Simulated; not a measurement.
# RbYBr6Na, a composed functional: a self-consistent calculation at fixed positions

Program: an electronic-structure code (development build), plane waves with its own PAW datasets. The cell is a crystal's, with a point defect. It was generated, and needn't be a real material.

## Input

Lengths are in Å, energies in eV and positions fractional. Keys for the starting density, mixing and convergence are left out.

```yaml
crystal:
  lattice:
    - [-0.02377, 5.544909, 5.58544]
    - [5.483911, 0.049174, 5.512497]
    - [5.555375, 5.54343, -0.022291]
  atoms:
    - { symbol: Rb, position: [0.253399, 0.247127, 0.248894] }
    - { symbol: "Y", position: [0.996942, 0.006664, 0.007151] }
    - { symbol: Br, position: [0.762978, 0.248462, 0.232149] }
    - { symbol: Br, position: [0.245384, 0.763487, 0.24015] }
    - { symbol: Br, position: [0.247454, 0.758911, 0.74992] }
    - { symbol: Br, position: [0.75397, 0.239541, 0.745678] }
    - { symbol: Br, position: [0.239442, 0.244487, 0.762777] }
    - { symbol: Br, position: [0.744046, 0.754617, 0.249437] }
    - { symbol: Na, position: [0.504636, 0.502556, 0.492816] }
kpoints:
  mp_grid: { grid: [3, 3, 3], shift: [0.5, 0.5, 0.0] }
magnetization:
  spin_polarized: false
scf:
  occupations: { method: methfessel_paxton, width: 0.1522 }
  lower_state_search: "off"
hamiltonian:
  pseudopotentials: { kind: paw }
  xc: { exchange: slater, correlation: lyp }
total_charge: 1
basis:
  ecutwfc: 420
```

## Result

- Free energy: -24222.0792 eV per cell, -2691.3421 eV per atom (its zero depends on the PAW datasets)
- Energy extrapolated to zero smearing: -24222.0794 eV per cell
- Valence electrons: 70
- k-points at the start of the run: 14
- Spin: not polarised

Electrons near each atom are the smooth valence density's integral over a sphere (radii in Å: Rb 1.40, Y 1.40, Br 1.40, Na 1.40). The spheres may overlap, only waves up to 11 Å⁻¹ are summed, and the values aren't ionic charges.

| Atom | Electrons |
|---|---|
| Rb 1 | 7.38 |
| Y 2 | 8.92 |
| Br 3 | 5.98 |
| Br 4 | 5.95 |
| Br 5 | 5.90 |
| Br 6 | 5.90 |
| Br 7 | 5.93 |
| Br 8 | 5.91 |
| Na 9 | 8.34 |

Long-wave Fourier components of the smooth valence density, as its integral over the cell times exp(-iG·r), in electrons:

| h k l | d, Å | Re | Im |
|---|---|---|---|
| 1 0 0 | 6.431 | 1.62 | -6.71 |
| 0 0 1 | 6.429 | 2.11 | -7.87 |
| 1 1 1 | 6.395 | 0.83 | 6.48 |
| 0 1 0 | 6.319 | 2.43 | -7.32 |
| 1 1 0 | 5.559 | 20.2 | -1.83 |
| 0 1 1 | 5.531 | 20.1 | -1.05 |
| 1 0 1 | 5.519 | 20.1 | -0.11 |
| 1 0 -1 | 3.955 | 11.3 | -0.64 |
| 2 1 1 | 3.935 | 11.2 | -1.83 |
| 1 1 2 | 3.924 | 11.2 | -1.72 |
| 0 1 -1 | 3.899 | 11.2 | -0.91 |
| 1 -1 0 | 3.890 | 11.2 | 0.49 |
| 1 2 1 | 3.888 | 11.1 | -0.52 |
| 2 1 0 | 3.370 | -1.04 | 5.11 |

This state isn't known to be the ground state.
